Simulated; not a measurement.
# PuO2, PBE: a self-consistent calculation at fixed positions

Program: an electronic-structure code (development build), plane waves with its own PAW datasets. The cell is a known structure type with other elements put in, at an estimated volume. It was generated, and needn't be a real material.

## Input

Lengths are in Å, energies in eV and positions fractional. Keys for the starting density, mixing and convergence are left out.

```yaml
crystal:
  lattice:
    - [0.0, 2.70011244, 2.70011244]
    - [2.70011244, 0.0, 2.70011244]
    - [2.70011244, 2.70011244, 0.0]
  atoms:
    - { symbol: Pu, position: [0.0, 0.0, 0.0], spin: 4.0 }
    - { symbol: O, position: [0.25, 0.25, 0.25] }
    - { symbol: O, position: [0.75, 0.75, 0.75] }
kpoints:
  mp_grid: { grid: [6, 6, 6], shift: [0.0, 0.0, 0.0] }
magnetization:
  spin_polarized: true
scf:
  occupations: { method: fermi_dirac, width: 0.0602 }
hamiltonian:
  pseudopotentials: { kind: paw }
  xc: pbe
basis:
  ecutwfc: 420
```

## Result

- Free energy: -16211.1633 eV per cell, -5403.7211 eV per atom (its zero depends on the PAW datasets)
- Energy extrapolated to zero smearing: -16211.1449 eV per cell
- Valence electrons: 28
- k-points at the start of the run: 16
- Spin: collinear
- Total spin moment of the cell: about 4.0 μB

Electrons near each atom are the smooth valence density's integral over a sphere (radii in Å: Pu 1.40, O 0.95). The spheres may overlap, only waves up to 11 Å⁻¹ are summed, and the values aren't ionic charges. The spin moments are the program's own, from other spheres that don't overlap.

| Atom | Electrons | Spin moment, μB |
|---|---|---|
| Pu 1 | 13.32 | 3.76 |
| O 2 | 5.70 | -0.13 |
| O 3 | 5.70 | -0.13 |

Long-wave Fourier components of the smooth valence density, as the integral over the cell of the density times exp(-iG·r), in electrons:

| h k l | d, Å | Re | Im |
|---|---|---|---|
| 0 0 1 | 3.118 | 7.81 | 0.00 |
| 0 1 0 | 3.118 | 7.81 | 0.00 |
| 1 0 0 | 3.118 | 7.81 | 0.00 |
| 1 1 1 | 3.118 | 7.81 | 0.00 |
| 0 1 1 | 2.700 | -2.02 | 0.00 |
| 1 0 1 | 2.700 | -2.02 | 0.00 |
| 1 1 0 | 2.700 | -2.02 | 0.00 |
| 1 2 1 | 1.909 | 8.68 | 0.00 |
| 2 1 1 | 1.909 | 8.68 | 0.00 |
| 0 1 -1 | 1.909 | 8.68 | 0.00 |
| 1 0 -1 | 1.909 | 8.68 | 0.00 |
| 1 1 2 | 1.909 | 8.68 | 0.00 |
| 1 -1 0 | 1.909 | 8.68 | 0.00 |
| 0 1 2 | 1.628 | 1.68 | 0.00 |

This state isn't known to be the ground state. An open f shell has many self-consistent states, and a run often ends in a higher one.
